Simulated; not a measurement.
# Au2, PBE: a self-consistent calculation at fixed positions

Program: an electronic-structure code (development build), plane waves with its own PAW datasets. The cell is a known structure type with other elements put in, then strained and with its atoms displaced. It was generated, and needn't be a real material.

## Input

Lengths are in Å, energies in eV and positions fractional. Keys for the starting density, mixing and convergence are left out.

```yaml
crystal:
  lattice:
    - [2.858019, 0.035532, -0.019587]
    - [-1.398238, 2.580657, 0.001996]
    - [-0.03132, -0.014396, 4.636021]
  atoms:
    - { symbol: Au, position: [0.322882, 0.676314, 0.218814] }
    - { symbol: Au, position: [0.662818, 0.386598, 0.770433] }
kpoints:
  mp_grid: { grid: [7, 7, 4], shift: [0.0, 0.5, 0.0] }
magnetization:
  spin_polarized: false
scf:
  occupations: { method: fermi_dirac }
  lower_state_search: "off"
hamiltonian:
  pseudopotentials: { kind: paw }
  xc: pbe
basis:
  ecutwfc: 420
```

## Result

- Free energy: -26298.2538 eV per cell, -13149.1269 eV per atom (its zero depends on the PAW datasets)
- Energy extrapolated to zero smearing: -26298.2419 eV per cell
- Valence electrons: 38
- k-points at the start of the run: 99
- Spin: not polarised

Electrons near each atom are the smooth valence density's integral over a sphere (radii in Å: Au 1.40). The spheres may overlap, only waves up to 11 Å⁻¹ are summed, and the values aren't ionic charges.

| Atom | Electrons |
|---|---|
| Au 1 | 17.93 |
| Au 2 | 17.93 |

Long-wave Fourier components of the smooth valence density, as its integral over the cell times exp(-iG·r), in electrons:

| h k l | d, Å | Re | Im |
|---|---|---|---|
| 0 0 1 | 4.636 | 4.94 | 0.17 |
| 0 1 0 | 2.598 | -12.2 | 2.44 |
| 1 0 0 | 2.530 | -9.46 | -0.42 |
| 1 -1 0 | 2.478 | -7.37 | -1.82 |
| 0 0 2 | 2.318 | -16.7 | -1.13 |
| 0 1 -1 | 2.272 | -14.7 | 3.46 |
| 0 1 1 | 2.261 | 11.4 | -1.89 |
| 1 0 -1 | 2.235 | 13.2 | 0.15 |
| 1 0 1 | 2.207 | -15.5 | -1.22 |
| 1 -1 -1 | 2.194 | -15.5 | -3.29 |
| 1 -1 1 | 2.178 | 13.1 | 3.71 |
| 0 1 -2 | 1.734 | 3.42 | -0.93 |
| 0 1 2 | 1.724 | 8.83 | -1.15 |
| 1 0 -2 | 1.722 | 7.84 | -0.18 |

This state isn't known to be the ground state.
